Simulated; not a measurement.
# Ag3Tl3S6, PBE: a self-consistent calculation at fixed positions

Program: an electronic-structure code (development build), plane waves with its own PAW datasets. The cell is a known structure type with other elements put in, at an estimated volume. It was generated, and needn't be a real material.

## Input

Lengths are in Å, energies in eV and positions fractional. Keys for the starting density, mixing and convergence are left out.

```yaml
crystal:
  lattice:
    - [1.991992, 3.450227, 0.0]
    - [-1.991992, 3.450227, 0.0]
    - [0.0, 0.0, 18.65718]
  atoms:
    - { symbol: Ag, position: [0.0, 0.0, 0.0] }
    - { symbol: Ag, position: [0.33333, 0.33334, 0.672] }
    - { symbol: Ag, position: [0.66667, 0.66666, 0.328] }
    - { symbol: Tl, position: [0.0, 0.0, 0.5] }
    - { symbol: Tl, position: [0.33333, 0.33334, 0.163] }
    - { symbol: Tl, position: [0.66667, 0.66666, 0.837] }
    - { symbol: S, position: [0.0, 0.0, 0.253] }
    - { symbol: S, position: [0.0, 0.0, 0.747] }
    - { symbol: S, position: [0.33333, 0.33334, 0.926] }
    - { symbol: S, position: [0.66667, 0.66666, 0.074] }
    - { symbol: S, position: [0.33333, 0.33334, 0.406] }
    - { symbol: S, position: [0.66667, 0.66666, 0.594] }
kpoints:
  mp_grid: { grid: [5, 5, 1], shift: [0.0, 0.0, 0.5] }
magnetization:
  spin_polarized: false
scf:
  occupations: { method: fermi_dirac }
  lower_state_search: "off"
hamiltonian:
  pseudopotentials: { kind: paw }
  xc: pbe
basis:
  ecutwfc: 420
```

## Result

- Free energy: -62517.1891 eV per cell, -5209.7658 eV per atom (its zero depends on the PAW datasets)
- Energy extrapolated to zero smearing: -62517.0686 eV per cell
- Valence electrons: 132
- k-points at the start of the run: 5
- Spin: not polarised

Electrons near each atom are the smooth valence density's integral over a sphere (radii in Å: Ag 1.40, Tl 1.40, S 1.32). The spheres may overlap, only waves up to 11 Å⁻¹ are summed, and the values aren't ionic charges.

| Atom | Electrons |
|---|---|
| Ag 1 | 17.97 |
| Ag 2 | 17.93 |
| Ag 3 | 17.93 |
| Tl 4 | 11.15 |
| Tl 5 | 11.18 |
| Tl 6 | 11.18 |
| S 7 | 5.20 |
| S 8 | 5.20 |
| S 9 | 5.22 |
| S 10 | 5.22 |
| S 11 | 5.17 |
| S 12 | 5.17 |

Long-wave Fourier components of the smooth valence density, as its integral over the cell times exp(-iG·r), in electrons:

| h k l | d, Å | Re | Im |
|---|---|---|---|
| 0 0 1 | 18.657 | 2.12 | 0.00 |
| 0 0 2 | 9.329 | -1.33 | 0.00 |
| 0 0 3 | 6.219 | 22.6 | 0.00 |
| 0 0 4 | 4.664 | 2.29 | 0.00 |
| 0 0 5 | 3.731 | -4.22 | 0.00 |
| 0 1 1 | 3.393 | 16.8 | 0.00 |
| 0 1 -1 | 3.393 | -0.84 | 0.00 |
| 1 0 1 | 3.393 | 16.8 | 0.00 |
| 1 0 -1 | 3.393 | -0.84 | 0.00 |
| 1 1 1 | 3.393 | -0.84 | 0.00 |
| 1 1 -1 | 3.393 | 16.8 | 0.00 |
| 0 1 2 | 3.236 | 1.03 | 0.00 |
| 0 1 -2 | 3.236 | 44.4 | 0.00 |
| 1 0 2 | 3.236 | 1.03 | 0.00 |

This state isn't known to be the ground state.
